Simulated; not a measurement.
# Si4K4Pd2, PBE: a self-consistent calculation at fixed positions

Program: an electronic-structure code (development build), plane waves with its own PAW datasets. The cell is a known structure type with other elements put in, then strained and with its atoms displaced. It was generated, and needn't be a real material.

## Input

Lengths are in Å, energies in eV and positions fractional. Keys for the starting density, mixing and convergence are left out.

```yaml
crystal:
  lattice:
    - [6.493401, 0.01918, 0.007553]
    - [3.225728, -7.019583, -0.024263]
    - [-0.007013, -0.023807, -6.036263]
  atoms:
    - { symbol: Si, position: [0.294779, 0.760406, 0.765596] }
    - { symbol: Si, position: [0.732615, 0.235428, 0.280525] }
    - { symbol: Si, position: [0.058042, 0.226378, 0.248653] }
    - { symbol: Si, position: [0.929026, 0.785412, 0.758738] }
    - { symbol: K, position: [0.411022, 0.148824, 0.789213] }
    - { symbol: K, position: [0.593746, 0.872036, 0.214359] }
    - { symbol: Pd, position: [0.991648, 0.003534, 0.994193] }
    - { symbol: Pd, position: [0.986019, 0.017297, 0.545543] }
    - { symbol: K, position: [0.691785, 0.587859, 0.729348] }
    - { symbol: K, position: [0.321183, 0.419973, 0.24765] }
kpoints:
  mp_grid: { grid: [3, 3, 3], shift: [0.5, 0.0, 0.5] }
magnetization:
  spin_polarized: false
scf:
  occupations: { method: fermi_dirac }
  lower_state_search: "off"
hamiltonian:
  pseudopotentials: { kind: paw }
  xc: pbe
basis:
  ecutwfc: 420
```

## Result

- Free energy: -22635.4878 eV per cell, -2263.5488 eV per atom (its zero depends on the PAW datasets)
- Energy extrapolated to zero smearing: -22635.3702 eV per cell
- Valence electrons: 88
- k-points at the start of the run: 14
- Spin: not polarised

Electrons near each atom are the smooth valence density's integral over a sphere (radii in Å: Si 1.40, K 1.40, Pd 1.40). The spheres may overlap, only waves up to 11 Å⁻¹ are summed, and the values aren't ionic charges.

| Atom | Electrons |
|---|---|
| Si 1 | 3.45 |
| Si 2 | 3.65 |
| Si 3 | 3.52 |
| Si 4 | 3.56 |
| K 5 | 7.85 |
| K 6 | 7.85 |
| Pd 7 | 17.42 |
| Pd 8 | 17.44 |
| K 9 | 8.11 |
| K 10 | 8.04 |

Long-wave Fourier components of the smooth valence density, as its integral over the cell times exp(-iG·r), in electrons:

| h k l | d, Å | Re | Im |
|---|---|---|---|
| 0 1 0 | 7.029 | 31.3 | -2.53 |
| 0 0 1 | 6.036 | 3.20 | 5.08 |
| 1 0 0 | 5.908 | 17.9 | 2.98 |
| 1 1 0 | 5.882 | 20.5 | 0.98 |
| 0 1 1 | 4.597 | -2.55 | 5.62 |
| 0 1 -1 | 4.561 | 9.13 | -3.03 |
| 1 0 -1 | 4.234 | 1.39 | -6.45 |
| 1 1 1 | 4.215 | 3.76 | 5.77 |
| 1 0 1 | 4.211 | -4.46 | 2.56 |
| 1 1 -1 | 4.210 | -8.50 | -2.17 |
| 1 -1 0 | 3.811 | 33.3 | 4.01 |
| 1 2 0 | 3.789 | 27.0 | -1.54 |
| 0 2 0 | 3.514 | 23.2 | -3.27 |
| 2 1 0 | 3.247 | 42.4 | -0.07 |

This state isn't known to be the ground state.
